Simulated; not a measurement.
# AsBO4, r2SCAN: a self-consistent calculation at fixed positions

Program: an electronic-structure code (development build), plane waves with its own PAW datasets. The cell is a known structure type with other elements put in, at an estimated volume, with no exact symmetry. It was generated, and needn't be a real material.

## Input

Lengths are in Å, energies in eV and positions fractional. Keys for the starting density, mixing and convergence are left out.

```yaml
crystal:
  lattice:
    - [0.04925597, 4.44641565, -0.06897263]
    - [4.32564319, 0.04925597, 0.00126053]
    - [2.18648783, 2.30040861, -3.30444793]
  atoms:
    - { symbol: As, position: [0.032699, 0.979192, 0.996688] }
    - { symbol: B, position: [0.756305, 0.263812, 0.529363] }
    - { symbol: O, position: [0.380405, 0.312659, 0.725113] }
    - { symbol: O, position: [0.686873, 0.06923, 0.325548] }
    - { symbol: O, position: [0.909842, 0.004359, 0.680459] }
    - { symbol: O, position: [0.022258, 0.592442, 0.288421] }
kpoints:
  mp_grid: { grid: [5, 5, 6], shift: [0.5, 0.5, 0.0] }
magnetization:
  spin_polarized: false
scf:
  occupations: { method: gaussian, width: 0.011 }
  lower_state_search: "off"
hamiltonian:
  pseudopotentials: { kind: paw }
  xc: r2scan
basis:
  ecutwfc: 500
```

## Result

- Free energy: -7293.6683 eV per cell, -1215.6114 eV per atom (its zero depends on the PAW datasets)
- Energy extrapolated to zero smearing: -7293.6683 eV per cell
- Valence electrons: 42
- k-points at the start of the run: 76
- Spin: not polarised

Electrons near each atom are the smooth valence density's integral over a sphere (radii in Å: As 1.40, B 1.15, O 0.95). The spheres may overlap, only waves up to 11 Å⁻¹ are summed, and the values aren't ionic charges.

| Atom | Electrons |
|---|---|
| As 1 | 17.77 |
| B 2 | 5.21 |
| O 3 | 6.11 |
| O 4 | 5.87 |
| O 5 | 5.98 |
| O 6 | 6.23 |

Long-wave Fourier components of the smooth valence density, as its integral over the cell times exp(-iG·r), in electrons:

| h k l | d, Å | Re | Im |
|---|---|---|---|
| 1 0 1 | 3.731 | 13.3 | -8.83 |
| 1 0 0 | 3.623 | 14.1 | 2.44 |
| 0 1 0 | 3.609 | 14.0 | -4.12 |
| 0 1 1 | 3.605 | 13.5 | 6.63 |
| 0 0 1 | 3.269 | 2.97 | 0.54 |
| 1 1 1 | 3.135 | 8.89 | 0.51 |
| 1 -1 0 | 3.065 | 8.67 | -1.45 |
| 1 1 2 | 2.287 | 8.69 | -12.5 |
| 1 -1 1 | 2.262 | 8.72 | 7.59 |
| 1 1 0 | 2.239 | 7.71 | 10.4 |
| 2 0 1 | 2.222 | -1.91 | -3.28 |
| 1 -1 -1 | 2.211 | 7.94 | -15.1 |
| 0 2 1 | 2.162 | -1.88 | 0.97 |
| 1 0 2 | 1.982 | 4.22 | -1.96 |

This state isn't known to be the ground state.
